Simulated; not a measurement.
# Fe2K2Se4, r2SCAN: a self-consistent calculation at fixed positions

Program: an electronic-structure code (development build), plane waves with its own PAW datasets. The cell is a known structure type with other elements put in, at an estimated volume. It was generated, and needn't be a real material.

## Input

Lengths are in Å, energies in eV and positions fractional. Keys for the starting density, mixing and convergence are left out.

```yaml
crystal:
  lattice:
    - [3.62619681, 5.8007888, 0.0]
    - [3.62619681, -5.8007888, 0.0]
    - [2.1796811, 0.0, -5.08557484]
  atoms:
    - { symbol: Fe, position: [0.002, 0.998, 0.75] }
    - { symbol: Fe, position: [0.998, 0.002, 0.25] }
    - { symbol: K, position: [0.359, 0.641, 0.75] }
    - { symbol: K, position: [0.641, 0.359, 0.25] }
    - { symbol: Se, position: [0.295, 0.077, 0.877] }
    - { symbol: Se, position: [0.923, 0.705, 0.623] }
    - { symbol: Se, position: [0.705, 0.923, 0.123] }
    - { symbol: Se, position: [0.077, 0.295, 0.377] }
  symmetry: { detect: false, time_reversal: true }
kpoints:
  mp_grid: { grid: [3, 3, 4], shift: [0.5, 0.5, 0.5] }
magnetization:
  spin_polarized: true
scf:
  occupations: { method: gaussian, width: 0.1958 }
  lower_state_search: "off"
hamiltonian:
  pseudopotentials: { kind: paw }
  xc: r2scan
basis:
  ecutwfc: 500
```

## Result

- Free energy: -33975.6193 eV per cell, -4246.9524 eV per atom (its zero depends on the PAW datasets)
- Energy extrapolated to zero smearing: -33975.6193 eV per cell
- Valence electrons: 114
- k-points at the start of the run: 18
- Spin: collinear
- Total spin moment of the cell: about 0.0 μB

Electrons near each atom are the smooth valence density's integral over a sphere (radii in Å: Fe 1.40, K 1.40, Se 1.40). The spheres may overlap, only waves up to 11 Å⁻¹ are summed, and the values aren't ionic charges. The spin moments are the program's own, from other spheres that don't overlap.

| Atom | Electrons | Spin moment, μB |
|---|---|---|
| Fe 1 | 16.12 | -2.97 |
| Fe 2 | 16.12 | 2.97 |
| K 3 | 7.80 | 0.00 |
| K 4 | 7.80 | 0.00 |
| Se 5 | 15.30 | -0.02 |
| Se 6 | 15.30 | -0.02 |
| Se 7 | 15.30 | 0.02 |
| Se 8 | 15.30 | 0.02 |

Long-wave Fourier components of the smooth valence density, as its integral over the cell times exp(-iG·r), in electrons:

| h k l | d, Å | Re | Im |
|---|---|---|---|
| 1 -1 0 | 5.801 | 37.2 | 0.00 |
| 0 1 0 | 5.780 | 36.7 | 0.00 |
| 1 0 0 | 5.780 | 36.7 | 0.00 |
| 0 1 1 | 4.695 | 2.47 | 0.00 |
| 1 0 1 | 4.695 | -2.47 | 0.00 |
| 1 -1 1 | 3.824 | 23.1 | 0.00 |
| 1 -1 -1 | 3.824 | -23.1 | 0.00 |
| 1 -2 0 | 3.345 | 25.1 | 0.00 |
| 2 -1 0 | 3.345 | 25.1 | 0.00 |
| 1 1 0 | 3.333 | 2.68 | 0.00 |
| 0 1 -1 | 3.300 | 36.1 | 0.00 |
| 1 0 -1 | 3.300 | -36.1 | 0.00 |
| 1 -2 -1 | 3.089 | 9.42 | 0.00 |
| 2 -1 1 | 3.089 | -9.42 | 0.00 |

This state isn't known to be the ground state.
